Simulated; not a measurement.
# Pd6Ti2Co2, PBEsol: a self-consistent calculation at fixed positions

Program: an electronic-structure code (development build), plane waves with its own PAW datasets. The cell is disordered. It was generated, and needn't be a real material.

## Input

Lengths are in Å, energies in eV and positions fractional. Keys for the starting density, mixing and convergence are left out.

```yaml
crystal:
  lattice:
    - [6.452495, -0.21101, 1.08095]
    - [0.027059, 4.495187, 0.396734]
    - [-0.039325, 0.262071, 5.248426]
  atoms:
    - { symbol: Pd, position: [0.165068, 0.535074, 0.764921] }
    - { symbol: Pd, position: [0.979018, 0.140782, 0.557854] }
    - { symbol: Pd, position: [0.510555, 0.433285, 0.88829] }
    - { symbol: Pd, position: [0.435813, 0.84474, 0.142951] }
    - { symbol: Pd, position: [0.739729, 0.144601, 0.205313] }
    - { symbol: Pd, position: [0.835941, 0.738339, 0.944732] }
    - { symbol: Ti, position: [0.367844, 0.301286, 0.384667] }
    - { symbol: Ti, position: [0.756077, 0.601863, 0.448876] }
    - { symbol: Co, position: [0.596212, 0.996532, 0.697347] }
    - { symbol: Co, position: [0.121191, 0.104251, 0.09773] }
kpoints:
  mp_grid: { grid: [3, 4, 4], shift: [0.0, 0.0, 0.0] }
magnetization:
  spin_polarized: false
scf:
  occupations: { method: fermi_dirac, width: 0.0187 }
  lower_state_search: "off"
hamiltonian:
  pseudopotentials: { kind: paw }
  xc: pbesol
basis:
  ecutwfc: 420
```

## Result

- Free energy: -56571.6008 eV per cell, -5657.1601 eV per atom (its zero depends on the PAW datasets)
- Energy extrapolated to zero smearing: -56571.5947 eV per cell
- Valence electrons: 166
- k-points at the start of the run: 26
- Spin: not polarised

Electrons near each atom are the smooth valence density's integral over a sphere (radii in Å: Pd 1.40, Ti 1.40, Co 1.39). The spheres may overlap, only waves up to 11 Å⁻¹ are summed, and the values aren't ionic charges.

| Atom | Electrons |
|---|---|
| Pd 1 | 17.43 |
| Pd 2 | 17.50 |
| Pd 3 | 17.72 |
| Pd 4 | 17.65 |
| Pd 5 | 17.75 |
| Pd 6 | 17.67 |
| Ti 7 | 11.06 |
| Ti 8 | 10.99 |
| Co 9 | 17.01 |
| Co 10 | 16.68 |

Long-wave Fourier components of the smooth valence density, as its integral over the cell times exp(-iG·r), in electrons:

| h k l | d, Å | Re | Im |
|---|---|---|---|
| 1 0 0 | 6.462 | -7.74 | 13.8 |
| 0 0 1 | 5.139 | 17.8 | 5.13 |
| 0 1 0 | 4.467 | 13.7 | -10.8 |
| 1 0 1 | 4.375 | -7.37 | -1.12 |
| 1 0 -1 | 3.743 | -8.33 | -7.33 |
| 1 -1 0 | 3.734 | 13.3 | 18.4 |
| 0 1 1 | 3.635 | -10.1 | -4.75 |
| 1 1 0 | 3.618 | -5.08 | 4.64 |
| 1 1 1 | 3.290 | -23.4 | -11.5 |
| 2 0 0 | 3.231 | 5.48 | -8.19 |
| 0 1 -1 | 3.158 | 10.0 | 33.8 |
| 1 -1 -1 | 3.059 | 13.0 | -7.47 |
| 1 -1 1 | 2.984 | -0.23 | -10.4 |
| 2 0 1 | 2.955 | 21.0 | 12.3 |

This state isn't known to be the ground state.
